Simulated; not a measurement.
# O8V2Tb2, PBEsol: a self-consistent calculation at fixed positions

Program: an electronic-structure code (development build), plane waves with its own PAW datasets. The cell is a known structure type with other elements put in, at an estimated volume. It was generated, and needn't be a real material.

## Input

Lengths are in Å, energies in eV and positions fractional. Keys for the starting density, mixing and convergence are left out.

```yaml
crystal:
  lattice:
    - [-3.63120114, 3.63120114, 3.20013957]
    - [3.63120114, -3.63120114, 3.20013957]
    - [3.63120114, 3.63120114, -3.20013957]
  atoms:
    - { symbol: O, position: [0.506, 0.321, 0.185] }
    - { symbol: O, position: [0.071, 0.386, 0.315] }
    - { symbol: O, position: [0.136, 0.321, 0.815] }
    - { symbol: O, position: [0.071, 0.756, 0.685] }
    - { symbol: O, position: [0.244, 0.929, 0.315] }
    - { symbol: O, position: [0.679, 0.494, 0.815] }
    - { symbol: O, position: [0.614, 0.929, 0.685] }
    - { symbol: O, position: [0.679, 0.864, 0.185] }
    - { symbol: V, position: [0.5, 0.5, 0.0] }
    - { symbol: V, position: [0.25, 0.75, 0.5] }
    - { symbol: Tb, position: [0.0, 0.0, 0.0] }
    - { symbol: Tb, position: [0.75, 0.25, 0.5] }
kpoints:
  mp_grid: { grid: [4, 4, 4], shift: [0.5, 0.5, 0.5] }
magnetization:
  spin_polarized: false
scf:
  occupations: { method: fermi_dirac }
  lower_state_search: "off"
hamiltonian:
  pseudopotentials: { kind: paw }
  xc: pbesol
basis:
  ecutwfc: 420
```

## Result

- Free energy: -29935.5808 eV per cell, -2494.6317 eV per atom (its zero depends on the PAW datasets)
- Energy extrapolated to zero smearing: -29934.6970 eV per cell
- Valence electrons: 112
- k-points at the start of the run: 11
- Spin: not polarised

Electrons near each atom are the smooth valence density's integral over a sphere (radii in Å: O 0.95, V 1.40, Tb 1.40). The spheres may overlap, only waves up to 11 Å⁻¹ are summed, and the values aren't ionic charges.

| Atom | Electrons |
|---|---|
| O 1 | 5.66 |
| O 2 | 5.66 |
| O 3 | 5.66 |
| O 4 | 5.66 |
| O 5 | 5.66 |
| O 6 | 5.66 |
| O 7 | 5.66 |
| O 8 | 5.66 |
| V 9 | 14.13 |
| V 10 | 14.13 |
| Tb 11 | 16.81 |
| Tb 12 | 16.81 |

Long-wave Fourier components of the smooth valence density, as its integral over the cell times exp(-iG·r), in electrons:

| h k l | d, Å | Re | Im |
|---|---|---|---|
| 0 1 0 | 4.802 | 3.97 | -3.97 |
| 0 1 -1 | 4.802 | 3.97 | 3.97 |
| 1 0 0 | 4.802 | 3.97 | 3.97 |
| 1 0 -1 | 4.802 | 3.97 | -3.97 |
| 1 -1 1 | 3.631 | 50.7 | 0.00 |
| 1 -1 -1 | 3.631 | 50.7 | 0.00 |
| 0 1 1 | 2.896 | -4.14 | -4.14 |
| 0 1 -2 | 2.896 | -4.14 | 4.14 |
| 1 0 1 | 2.896 | -4.14 | 4.14 |
| 1 0 -2 | 2.896 | -4.14 | -4.14 |
| 1 -2 0 | 2.896 | -4.14 | 4.14 |
| 1 -2 1 | 2.896 | -4.14 | -4.14 |
| 2 -1 0 | 2.896 | -4.14 | 4.14 |
| 2 -1 -1 | 2.896 | -4.14 | -4.14 |

This state isn't known to be the ground state.
